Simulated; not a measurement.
# Cr2Si6Ce, LDA: a self-consistent calculation at fixed positions

Program: an electronic-structure code (development build), plane waves with its own PAW datasets. The cell is a known structure type with other elements put in, at an estimated volume. It was generated, and needn't be a real material.

## Input

Lengths are in Å, energies in eV and positions fractional. Keys for the starting density, mixing and convergence are left out.

```yaml
crystal:
  lattice:
    - [0.0, 0.0, 3.652952]
    - [3.862567, -4.897688, 1.826476]
    - [3.862567, 4.897688, -1.826476]
  atoms:
    - { symbol: Cr, position: [0.152, 0.848, 0.152] }
    - { symbol: Cr, position: [0.848, 0.152, 0.848] }
    - { symbol: Si, position: [0.33, 0.88, 0.54] }
    - { symbol: Si, position: [0.67, 0.12, 0.46] }
    - { symbol: Si, position: [0.67, 0.54, 0.88] }
    - { symbol: Si, position: [0.33, 0.46, 0.12] }
    - { symbol: Si, position: [0.5, 0.865, 0.865] }
    - { symbol: Si, position: [0.5, 0.135, 0.135] }
    - { symbol: Ce, position: [0.0, 0.5, 0.5] }
kpoints:
  mp_grid: { grid: [5, 3, 3], shift: [0.5, 0.5, 0.5] }
magnetization:
  spin_polarized: false
scf:
  occupations: { method: fermi_dirac }
  lower_state_search: "off"
hamiltonian:
  pseudopotentials: { kind: paw }
  xc: lda
basis:
  ecutwfc: 420
```

## Result

- Free energy: -16692.9192 eV per cell, -1854.7688 eV per atom (its zero depends on the PAW datasets)
- Energy extrapolated to zero smearing: -16692.7411 eV per cell
- Valence electrons: 64
- k-points at the start of the run: 16
- Spin: not polarised

Electrons near each atom are the smooth valence density's integral over a sphere (radii in Å: Cr 1.40, Si 1.40, Ce 1.40). The spheres may overlap, only waves up to 11 Å⁻¹ are summed, and the values aren't ionic charges.

| Atom | Electrons |
|---|---|
| Cr 1 | 13.61 |
| Cr 2 | 13.61 |
| Si 3 | 3.86 |
| Si 4 | 3.86 |
| Si 5 | 3.86 |
| Si 6 | 3.86 |
| Si 7 | 4.45 |
| Si 8 | 4.45 |
| Ce 9 | 9.52 |

Long-wave Fourier components of the smooth valence density, as its integral over the cell times exp(-iG·r), in electrons:

| h k l | d, Å | Re | Im |
|---|---|---|---|
| 0 0 1 | 6.066 | 7.74 | 0.00 |
| 0 1 0 | 6.066 | 7.74 | 0.00 |
| 0 1 -1 | 4.898 | -0.11 | 0.00 |
| 0 1 1 | 3.863 | 21.3 | 0.00 |
| 1 0 0 | 3.423 | 11.3 | 0.00 |
| 1 1 -1 | 3.423 | 11.3 | 0.00 |
| 1 0 -1 | 3.302 | 14.3 | 0.00 |
| 1 1 0 | 3.302 | 14.3 | 0.00 |
| 0 0 2 | 3.033 | 0.07 | 0.00 |
| 0 2 0 | 3.033 | 0.07 | 0.00 |
| 0 1 -2 | 3.007 | -20.2 | 0.00 |
| 0 2 -1 | 3.007 | -20.2 | 0.00 |
| 1 0 1 | 2.738 | -11.3 | 0.00 |
| 1 1 -2 | 2.738 | -11.3 | 0.00 |

This state isn't known to be the ground state.
